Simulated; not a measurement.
# Ge2Mg4, PBE: a self-consistent calculation at fixed positions

Program: an electronic-structure code (development build), plane waves with its own PAW datasets. The cell is a slab in vacuum. It was generated, and needn't be a real material.

## Input

Lengths are in Å, energies in eV and positions fractional. Keys for the starting density, mixing and convergence are left out.

```yaml
crystal:
  lattice:
    - [4.470696, 0.0, 0.0]
    - [-2.234944, 3.872323, 0.0]
    - [0.0, 0.0, 22.55596864]
  atoms:
    - { symbol: Ge, position: [0.859916, 0.200404, 0.44164676] }
    - { symbol: Ge, position: [0.44847, 0.422967, 0.58143521] }
    - { symbol: Mg, position: [0.567272, 0.590637, 0.44601543] }
    - { symbol: Mg, position: [0.074346, 0.812426, 0.62315961] }
    - { symbol: Mg, position: [0.258252, 0.80468, 0.37684039] }
    - { symbol: Mg, position: [0.882141, 0.188171, 0.53532028] }
kpoints:
  mp_grid: { grid: [5, 5, 1], shift: [0.0, 0.0, 0.0] }
magnetization:
  spin_polarized: false
scf:
  occupations: { method: fermi_dirac }
  lower_state_search: "off"
hamiltonian:
  pseudopotentials: { kind: paw }
  xc: pbe
efield:
  axis: 3
  dipole_correction: true
  amplitude: -0.148
basis:
  ecutwfc: 420
```

## Result

- Free energy: -16282.4925 eV per cell, -2713.7488 eV per atom (its zero depends on the PAW datasets)
- Energy extrapolated to zero smearing: -16282.4626 eV per cell
- Valence electrons: 68
- k-points at the start of the run: 13
- Spin: not polarised

Electrons near each atom are the smooth valence density's integral over a sphere (radii in Å: Ge 1.40, Mg 1.40). The spheres may overlap, only waves up to 11 Å⁻¹ are summed, and the values aren't ionic charges.

| Atom | Electrons |
|---|---|
| Ge 1 | 13.26 |
| Ge 2 | 13.02 |
| Mg 3 | 9.16 |
| Mg 4 | 8.90 |
| Mg 5 | 8.81 |
| Mg 6 | 9.37 |

Long-wave Fourier components of the smooth valence density, as its integral over the cell times exp(-iG·r), in electrons:

| h k l | d, Å | Re | Im |
|---|---|---|---|
| 0 0 1 | 22.556 | -58.3 | 0.74 |
| 0 0 2 | 11.278 | 33.9 | -0.64 |
| 0 0 3 | 7.519 | -6.03 | -0.74 |
| 0 0 4 | 5.639 | -14.6 | 3.12 |
| 0 0 5 | 4.511 | 22.7 | -5.71 |
| 0 1 0 | 3.872 | -4.47 | -4.37 |
| 1 0 0 | 3.872 | 1.68 | 2.35 |
| 1 -1 0 | 3.872 | 2.05 | 6.20 |
| 0 1 1 | 3.817 | 6.49 | 4.13 |
| 0 1 -1 | 3.817 | 2.83 | 9.99 |
| 1 0 1 | 3.816 | 0.75 | -3.98 |
| 1 0 -1 | 3.816 | -2.76 | -6.07 |
| 1 -1 1 | 3.816 | 3.94 | 0.78 |
| 1 -1 -1 | 3.816 | -9.71 | -17.4 |

This state isn't known to be the ground state.
